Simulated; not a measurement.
# Pd4Ti2, ωPBEh: a self-consistent calculation at fixed positions

Program: an electronic-structure code (development build), plane waves with its own PAW datasets. The cell is a known structure type with other elements put in, at an estimated volume. It was generated, and needn't be a real material.

## Input

Lengths are in Å, energies in eV and positions fractional. Keys for the starting density, mixing and convergence are left out.

```yaml
crystal:
  lattice:
    - [0.0, 3.502564, 3.502564]
    - [3.502564, 0.0, 3.502564]
    - [3.502564, 3.502564, 0.0]
  atoms:
    - { symbol: Pd, position: [0.5, 0.5, 0.5] }
    - { symbol: Pd, position: [0.0, 0.5, 0.5] }
    - { symbol: Pd, position: [0.5, 0.5, 0.0] }
    - { symbol: Pd, position: [0.5, 0.0, 0.5] }
    - { symbol: Ti, position: [0.125, 0.125, 0.125] }
    - { symbol: Ti, position: [0.875, 0.875, 0.875] }
kpoints:
  mp_grid: { grid: [3, 3, 3], shift: [0, 0, 0] }
magnetization:
  spin_polarized: false
scf:
  occupations: { method: fermi_dirac, width: 0.1204 }
hamiltonian:
  pseudopotentials: { kind: paw }
  xc: wpbeh
basis:
  ecutwfc: 420
```

## Result

The hybrid ran on the mesh above. Its free energy and density were then corrected to a 5×5×5 mesh, by adding the change that a PBE run showed between the two meshes.

- Free energy: -32891.6117 eV per cell, -5481.9353 eV per atom (its zero depends on the PAW datasets)
- Valence electrons: 96
- k-points at the start of the run: 4
- Spin: not polarised

Electrons near each atom are the smooth valence density's integral over a sphere (radii in Å: Pd 1.40, Ti 1.40). The spheres may overlap, only waves up to 11 Å⁻¹ are summed, and the values aren't ionic charges.

| Atom | Electrons |
|---|---|
| Pd 1 | 17.93 |
| Pd 2 | 17.93 |
| Pd 3 | 17.93 |
| Pd 4 | 17.93 |
| Ti 5 | 10.73 |
| Ti 6 | 10.73 |

Long-wave Fourier components of the smooth valence density, as its integral over the cell times exp(-iG·r), in electrons:

| h k l | d, Å | Re | Im |
|---|---|---|---|
| 0 0 1 | 4.044 | -15.6 | 0.00 |
| 0 1 0 | 4.044 | -15.6 | 0.00 |
| 1 0 0 | 4.044 | -15.6 | 0.00 |
| 1 1 1 | 4.044 | 15.6 | 0.00 |
| 0 1 -1 | 2.477 | 12.0 | 0.00 |
| 1 0 -1 | 2.477 | 12.0 | 0.00 |
| 1 1 2 | 2.477 | -12.0 | 0.00 |
| 1 2 1 | 2.477 | -12.0 | 0.00 |
| 1 -1 0 | 2.477 | 12.0 | 0.00 |
| 2 1 1 | 2.477 | -12.0 | 0.00 |
| 0 2 1 | 2.112 | -23.2 | 0.00 |
| 1 2 2 | 2.112 | -23.2 | 0.00 |
| 2 0 1 | 2.112 | -23.2 | 0.00 |
| 2 1 2 | 2.112 | -23.2 | 0.00 |

This state isn't known to be the ground state.
